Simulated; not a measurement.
# Hg4Gd2, r2SCAN +U: a self-consistent calculation at fixed positions

Program: an electronic-structure code (development build), plane waves with its own PAW datasets. The cell is a known structure type with other elements put in, at an estimated volume. It was generated, and needn't be a real material.

## Input

Lengths are in Å, energies in eV and positions fractional. Keys for the starting density, mixing and convergence are left out.

```yaml
crystal:
  lattice:
    - [0.0, 8.390252, 0.0]
    - [4.844116, 0.0, 0.0]
    - [0.0, 0.0, 3.480887]
  atoms:
    - { symbol: Hg, position: [0.33335, 0.99995, 0.5], spin: 0.0 }
    - { symbol: Hg, position: [0.83335, 0.49995, 0.5], spin: 0.0 }
    - { symbol: Hg, position: [0.16665, 0.49995, 0.5], spin: 0.0 }
    - { symbol: Hg, position: [0.66665, 0.99995, 0.5], spin: 0.0 }
    - { symbol: Gd, position: [0.0, 0.0, 0.0], spin: 7.0 }
    - { symbol: Gd, position: [0.5, 0.5, 0.0], spin: -7.0 }
kpoints:
  mp_grid: { grid: [2, 4, 5], shift: [0.5, 0.0, 0.5] }
magnetization:
  spin_polarized: true
scf:
  occupations: { method: fermi_dirac }
hamiltonian:
  pseudopotentials: { kind: paw }
  xc: r2scan
  hubbard:
    projectors: all-electron-ortho-atomic
    sites: [{ species: Gd, l: f, u_eff: 5.12 }]
basis:
  ecutwfc: 500
```

## Result

- Free energy: -74006.5006 eV per cell, -12334.4168 eV per atom (its zero depends on the PAW datasets)
- Energy extrapolated to zero smearing: -74006.4608 eV per cell
- Valence electrons: 116
- k-points at the start of the run: 9
- Spin: collinear
- Total spin moment of the cell: about 0.0 μB

Electrons near each atom are the smooth valence density's integral over a sphere (radii in Å: Hg 1.40, Gd 1.40). The spheres may overlap, only waves up to 11 Å⁻¹ are summed, and the values aren't ionic charges. The spin moments are the program's own, from other spheres that don't overlap.

| Atom | Electrons | Spin moment, μB |
|---|---|---|
| Hg 1 | 18.75 | -0.01 |
| Hg 2 | 18.75 | 0.01 |
| Hg 3 | 18.75 | 0.01 |
| Hg 4 | 18.75 | -0.01 |
| Gd 5 | 15.65 | 7.37 |
| Gd 6 | 15.65 | -7.37 |

Long-wave Fourier components of the smooth valence density, as its integral over the cell times exp(-iG·r), in electrons:

| h k l | d, Å | Re | Im |
|---|---|---|---|
| 1 1 0 | 4.195 | -4.93 | -0.01 |
| 1 -1 0 | 4.195 | -4.93 | 0.01 |
| 2 0 0 | 4.195 | -4.90 | 0.00 |
| 0 0 1 | 3.481 | -32.9 | 0.00 |
| 1 1 1 | 2.679 | 41.0 | 0.01 |
| 1 1 -1 | 2.679 | 41.0 | 0.01 |
| 1 -1 1 | 2.679 | 41.0 | -0.01 |
| 1 -1 -1 | 2.679 | 41.0 | -0.01 |
| 2 0 1 | 2.679 | 41.0 | 0.00 |
| 2 0 -1 | 2.679 | 41.0 | 0.00 |
| 0 2 0 | 2.422 | 56.9 | 0.03 |
| 3 1 0 | 2.422 | 56.9 | 0.01 |
| 3 -1 0 | 2.422 | 56.9 | -0.01 |
| 2 2 0 | 2.098 | -2.56 | -0.01 |

This state isn't known to be the ground state.
